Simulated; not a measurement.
# Bi4Cu4S8, r2SCAN +U: a self-consistent calculation at fixed positions

Program: an electronic-structure code (development build), plane waves with its own PAW datasets. The cell matches entry 8103993 of the Crystallography Open Database, at 1.011 times its volume per atom.

## Input

Lengths are in Å, energies in eV and positions fractional. Keys for the starting density, mixing and convergence are left out.

```yaml
crystal:
  lattice:
    - [6.14809926, 0.0, 0.0]
    - [0.0, 3.90467038, 0.0]
    - [0.0, 0.0, 14.56672921]
  atoms:
    - { symbol: Bi, position: [0.228, 0.25, 0.063] }
    - { symbol: Bi, position: [0.272, 0.75, 0.563] }
    - { symbol: Bi, position: [0.728, 0.25, 0.437] }
    - { symbol: Bi, position: [0.772, 0.75, 0.937] }
    - { symbol: Cu, position: [0.25, 0.25, 0.825], spin: 1.0 }
    - { symbol: Cu, position: [0.25, 0.75, 0.325], spin: 1.0 }
    - { symbol: Cu, position: [0.75, 0.25, 0.675], spin: 1.0 }
    - { symbol: Cu, position: [0.75, 0.75, 0.175], spin: 1.0 }
    - { symbol: S, position: [0.875, 0.25, 0.825] }
    - { symbol: S, position: [0.625, 0.75, 0.325] }
    - { symbol: S, position: [0.375, 0.25, 0.675] }
    - { symbol: S, position: [0.125, 0.75, 0.175] }
    - { symbol: S, position: [0.625, 0.25, 0.097] }
    - { symbol: S, position: [0.875, 0.75, 0.597] }
    - { symbol: S, position: [0.125, 0.25, 0.403] }
    - { symbol: S, position: [0.375, 0.75, 0.903] }
kpoints:
  mp_grid: { grid: [3, 5, 2], shift: [0.5, 0.0, 0.0] }
magnetization:
  spin_polarized: true
scf:
  occupations: { method: fermi_dirac, width: 0.0622 }
  lower_state_search: "off"
hamiltonian:
  pseudopotentials: { kind: paw }
  xc: r2scan
  hubbard:
    projectors: all-electron-ortho-atomic
    sites: [{ species: Cu, l: d, u: 2.21, j: 0.89 }]
basis:
  ecutwfc: 500
```

## Result

- Free energy: -83420.6845 eV per cell, -5213.7928 eV per atom (its zero depends on the PAW datasets)
- Energy extrapolated to zero smearing: -83420.6845 eV per cell
- Valence electrons: 184
- k-points at the start of the run: 12
- Spin: collinear, with every site's spin moment under 0.01 μB

Electrons near each atom are the smooth valence density's integral over a sphere (radii in Å: Bi 1.40, Cu 1.40, S 1.32). The spheres may overlap, only waves up to 11 Å⁻¹ are summed, and the values aren't ionic charges.

| Atom | Electrons |
|---|---|
| Bi 1 | 12.74 |
| Bi 2 | 12.74 |
| Bi 3 | 12.74 |
| Bi 4 | 12.74 |
| Cu 5 | 18.63 |
| Cu 6 | 18.63 |
| Cu 7 | 18.63 |
| Cu 8 | 18.63 |
| S 9 | 5.42 |
| S 10 | 5.42 |
| S 11 | 5.42 |
| S 12 | 5.42 |
| S 13 | 5.40 |
| S 14 | 5.40 |
| S 15 | 5.40 |
| S 16 | 5.40 |

Long-wave Fourier components of the smooth valence density, as its integral over the cell times exp(-iG·r), in electrons:

| h k l | d, Å | Re | Im |
|---|---|---|---|
| 0 0 2 | 7.283 | -10.8 | 0.00 |
| 1 0 1 | 5.664 | 1.07 | 0.00 |
| 1 0 -1 | 5.664 | 1.07 | 0.00 |
| 1 0 2 | 4.698 | 25.1 | 0.00 |
| 1 0 -2 | 4.698 | -25.1 | 0.00 |
| 1 0 3 | 3.811 | -5.42 | 0.00 |
| 1 0 -3 | 3.811 | -5.42 | 0.00 |
| 0 1 1 | 3.772 | 46.5 | 0.00 |
| 0 1 -1 | 3.772 | -46.5 | 0.00 |
| 0 0 4 | 3.642 | -34.6 | 0.00 |
| 1 1 1 | 3.215 | -47.4 | 0.00 |
| 1 1 -1 | 3.215 | -47.4 | 0.00 |
| 1 -1 1 | 3.215 | 47.4 | 0.00 |
| 1 -1 -1 | 3.215 | 47.4 | 0.00 |

This state isn't known to be the ground state.
